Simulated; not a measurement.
# Sn8Ru2Li2, PBE: a self-consistent calculation at fixed positions

Program: an electronic-structure code (development build), plane waves with its own PAW datasets. The cell matches entry 1536686 of the Crystallography Open Database, at 1.047 times its volume per atom.

## Input

Lengths are in Å, energies in eV and positions fractional. Keys for the starting density, mixing and convergence are left out.

```yaml
crystal:
  lattice:
    - [0.0, 6.728591, 0.0]
    - [6.728591, 0.0, 0.0]
    - [3.364296, 3.364296, -5.671286]
  atoms:
    - { symbol: Sn, position: [0.70283, 0.52337, 0.2738] }
    - { symbol: Sn, position: [0.52337, 0.02337, 0.2738] }
    - { symbol: Sn, position: [0.02337, 0.20283, 0.2738] }
    - { symbol: Sn, position: [0.20283, 0.70283, 0.2738] }
    - { symbol: Sn, position: [0.79717, 0.29717, 0.7262] }
    - { symbol: Sn, position: [0.97663, 0.79717, 0.7262] }
    - { symbol: Sn, position: [0.47663, 0.97663, 0.7262] }
    - { symbol: Sn, position: [0.29717, 0.47663, 0.7262] }
    - { symbol: Ru, position: [0.25, 0.25, 0.5] }
    - { symbol: Ru, position: [0.75, 0.75, 0.5] }
    - { symbol: Li, position: [0.0, 0.0, 0.0] }
    - { symbol: Li, position: [0.5, 0.5, 0.0] }
kpoints:
  mp_grid: { grid: [3, 3, 3], shift: [0.0, 0.0, 0.0] }
magnetization:
  spin_polarized: false
scf:
  occupations: { method: fermi_dirac }
  lower_state_search: "off"
hamiltonian:
  pseudopotentials: { kind: paw }
  xc: pbe
basis:
  ecutwfc: 420
```

## Result

- Free energy: -60363.4422 eV per cell, -5030.2868 eV per atom (its zero depends on the PAW datasets)
- Energy extrapolated to zero smearing: -60363.3646 eV per cell
- Valence electrons: 150
- k-points at the start of the run: 6
- Spin: not polarised

Electrons near each atom are the smooth valence density's integral over a sphere (radii in Å: Sn 1.40, Ru 1.40, Li 1.40). The spheres may overlap, only waves up to 11 Å⁻¹ are summed, and the values aren't ionic charges.

| Atom | Electrons |
|---|---|
| Sn 1 | 12.25 |
| Sn 2 | 12.25 |
| Sn 3 | 12.25 |
| Sn 4 | 12.25 |
| Sn 5 | 12.25 |
| Sn 6 | 12.25 |
| Sn 7 | 12.25 |
| Sn 8 | 12.25 |
| Ru 9 | 15.12 |
| Ru 10 | 15.12 |
| Li 11 | 2.80 |
| Li 12 | 2.80 |

Long-wave Fourier components of the smooth valence density, as its integral over the cell times exp(-iG·r), in electrons:

| h k l | d, Å | Re | Im |
|---|---|---|---|
| 0 0 1 | 5.671 | -36.6 | 0.00 |
| 1 1 1 | 4.758 | 5.70 | 0.00 |
| 1 -1 0 | 4.758 | 5.70 | 0.00 |
| 1 1 0 | 3.645 | -15.3 | 0.00 |
| 1 1 2 | 3.645 | -15.3 | 0.00 |
| 1 -1 1 | 3.645 | -15.3 | 0.00 |
| 1 -1 -1 | 3.645 | -15.3 | 0.00 |
| 0 2 1 | 3.364 | -5.18 | 0.00 |
| 2 0 1 | 3.364 | -5.18 | 0.00 |
| 1 2 1 | 2.909 | 31.6 | 0.00 |
| 1 2 2 | 2.909 | 31.6 | 0.00 |
| 1 -2 0 | 2.909 | -31.6 | 0.00 |
| 1 -2 -1 | 2.909 | -31.6 | 0.00 |
| 2 1 1 | 2.909 | -31.6 | 0.00 |

This state isn't known to be the ground state.
